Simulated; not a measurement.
# O2FeH4Br2, r2SCAN +U: a self-consistent calculation at fixed positions

Program: an electronic-structure code (development build), plane waves with its own PAW datasets. The cell is a known structure type with other elements put in, at an estimated volume. It was generated, and needn't be a real material.

## Input

Lengths are in Å, energies in eV and positions fractional. Keys for the starting density, mixing and convergence are left out.

```yaml
crystal:
  lattice:
    - [3.75595364, 4.35172565, 0.0]
    - [3.75595364, -4.35172565, 0.0]
    - [0.53200832, 0.0, -3.69190996]
  atoms:
    - { symbol: O, position: [0.2419, 0.7581, 0.0], spin: 0.0 }
    - { symbol: O, position: [0.7581, 0.2419, 0.0], spin: 0.0 }
    - { symbol: Fe, position: [0.0, 0.0, 0.0], spin: 4.0 }
    - { symbol: H, position: [0.3866, 0.7704, 0.8558], spin: 0.0 }
    - { symbol: H, position: [0.2296, 0.6134, 0.1442], spin: 0.0 }
    - { symbol: H, position: [0.6134, 0.2296, 0.1442], spin: 0.0 }
    - { symbol: H, position: [0.7704, 0.3866, 0.8558], spin: 0.0 }
    - { symbol: Br, position: [0.2381, 0.2381, 0.4396], spin: 0.0 }
    - { symbol: Br, position: [0.7619, 0.7619, 0.5604], spin: 0.0 }
kpoints:
  mp_grid: { grid: [3, 3, 5], shift: [0.0, 0.0, 0.5] }
magnetization:
  spin_polarized: true
scf:
  occupations: { method: fermi_dirac, width: 0.0104 }
  lower_state_search: "off"
hamiltonian:
  pseudopotentials: { kind: paw }
  xc: r2scan
  hubbard:
    projectors: all-electron-ortho-atomic
    sites: [{ species: Fe, l: d, u_eff: 6.47 }]
basis:
  ecutwfc: 500
```

## Result

- Free energy: -11274.8488 eV per cell, -1252.7610 eV per atom (its zero depends on the PAW datasets)
- Energy extrapolated to zero smearing: -11274.8488 eV per cell
- Valence electrons: 46
- k-points at the start of the run: 16
- Spin: collinear
- Total spin moment of the cell: about 4.0 μB

Electrons near each atom are the smooth valence density's integral over a sphere (radii in Å: O 0.95, Fe 1.40, H 0.66, Br 1.40). The spheres may overlap, only waves up to 11 Å⁻¹ are summed, and the values aren't ionic charges. The spin moments are the program's own, from other spheres that don't overlap.

| Atom | Electrons | Spin moment, μB |
|---|---|---|
| O 1 | 6.11 | 0.01 |
| O 2 | 6.11 | 0.01 |
| Fe 3 | 15.12 | 3.51 |
| H 4 | 1.13 | 0.00 |
| H 5 | 1.13 | 0.00 |
| H 6 | 1.13 | 0.00 |
| H 7 | 1.13 | 0.00 |
| Br 8 | 6.22 | 0.03 |
| Br 9 | 6.22 | 0.03 |

Eigenvalues of the Hubbard occupation matrices (spin up; spin down):

- Fe 3 3d: 0.99 1.00 1.00 1.00 1.00; 0.01 0.02 0.07 0.09 0.99

Long-wave Fourier components of the smooth valence density, as its integral over the cell times exp(-iG·r), in electrons:

| h k l | d, Å | Re | Im |
|---|---|---|---|
| 0 1 0 | 5.653 | 14.6 | 0.00 |
| 1 0 0 | 5.653 | 14.6 | 0.00 |
| 1 -1 0 | 4.352 | 9.93 | 0.00 |
| 1 1 0 | 3.718 | 15.9 | 0.00 |
| 0 0 1 | 3.692 | 16.5 | 0.00 |
| 0 1 1 | 3.257 | 8.56 | 0.00 |
| 1 0 1 | 3.257 | 8.56 | 0.00 |
| 0 1 -1 | 2.948 | 13.1 | 0.00 |
| 1 0 -1 | 2.948 | 13.1 | 0.00 |
| 1 1 1 | 2.829 | 25.7 | 0.00 |
| 0 2 0 | 2.827 | -3.66 | 0.00 |
| 2 0 0 | 2.827 | -3.66 | 0.00 |
| 1 -1 1 | 2.815 | -3.40 | 0.00 |
| 1 -1 -1 | 2.815 | -3.40 | 0.00 |

This state isn't known to be the ground state.
